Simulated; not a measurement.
# CsF6Bi, r2SCAN with spin-orbit coupling: a self-consistent calculation at fixed positions

Program: an electronic-structure code (development build), plane waves with its own PAW datasets. The cell matches entry 1527499 of the Crystallography Open Database, at 1.016 times its volume per atom.

## Input

Lengths are in Å, energies in eV and positions fractional. Keys for the starting density, mixing and convergence are left out.

```yaml
crystal:
  lattice:
    - [3.985675, 2.301126, 2.772381]
    - [-3.985675, 2.301126, 2.772381]
    - [0.0, -4.602263, 2.772381]
  atoms:
    - { symbol: Cs, position: [0.5, 0.5, 0.5] }
    - { symbol: F, position: [0.716, 0.789, 0.103] }
    - { symbol: F, position: [0.103, 0.716, 0.789] }
    - { symbol: F, position: [0.789, 0.103, 0.716] }
    - { symbol: F, position: [0.284, 0.211, 0.897] }
    - { symbol: F, position: [0.897, 0.284, 0.211] }
    - { symbol: F, position: [0.211, 0.897, 0.284] }
    - { symbol: Bi, position: [0.0, 0.0, 0.0] }
kpoints:
  mp_grid: { grid: [4, 4, 4], shift: [0.0, 0.0, 0.0] }
magnetization:
  noncollinear: true
  spin_orbit: true
scf:
  occupations: { method: fermi_dirac }
hamiltonian:
  pseudopotentials: { kind: paw_fr }
  xc: r2scan
basis:
  ecutwfc: 500
```

## Result

- Free energy: -22909.8981 eV per cell, -2863.7373 eV per atom (its zero depends on the PAW datasets)
- Energy extrapolated to zero smearing: -22909.8981 eV per cell
- Valence electrons: 66
- k-points at the start of the run: 14
- Spin: spinor wavefunctions, with every site's spin moment under 0.01 μB

Electrons near each atom are the smooth valence density's integral over a sphere (radii in Å: Cs 1.40, F 0.96, Bi 1.40). The spheres may overlap, only waves up to 11 Å⁻¹ are summed, and the values aren't ionic charges.

| Atom | Electrons |
|---|---|
| Cs 1 | 6.68 |
| F 2 | 6.74 |
| F 3 | 6.74 |
| F 4 | 6.74 |
| F 5 | 6.74 |
| F 6 | 6.74 |
| F 7 | 6.74 |
| Bi 8 | 13.53 |

Long-wave Fourier components of the smooth valence density, as its integral over the cell times exp(-iG·r), in electrons:

| h k l | d, Å | Re | Im |
|---|---|---|---|
| 0 1 0 | 5.312 | 16.2 | 0.00 |
| 0 0 1 | 5.312 | 16.2 | 0.00 |
| 1 0 0 | 5.312 | 16.2 | 0.00 |
| 1 0 -1 | 3.986 | 11.2 | 0.00 |
| 1 -1 0 | 3.986 | 11.2 | 0.00 |
| 0 1 -1 | 3.986 | 11.2 | 0.00 |
| 1 1 0 | 3.562 | 15.4 | 0.00 |
| 0 1 1 | 3.562 | 15.4 | 0.00 |
| 1 0 1 | 3.562 | 15.4 | 0.00 |
| 1 1 -1 | 3.188 | 11.7 | 0.00 |
| 1 -1 1 | 3.188 | 11.7 | 0.00 |
| 1 -1 -1 | 3.188 | 11.7 | 0.00 |
| 1 1 1 | 2.772 | -19.8 | 0.00 |
| 0 2 0 | 2.656 | -6.46 | 0.00 |

This state isn't known to be the ground state.
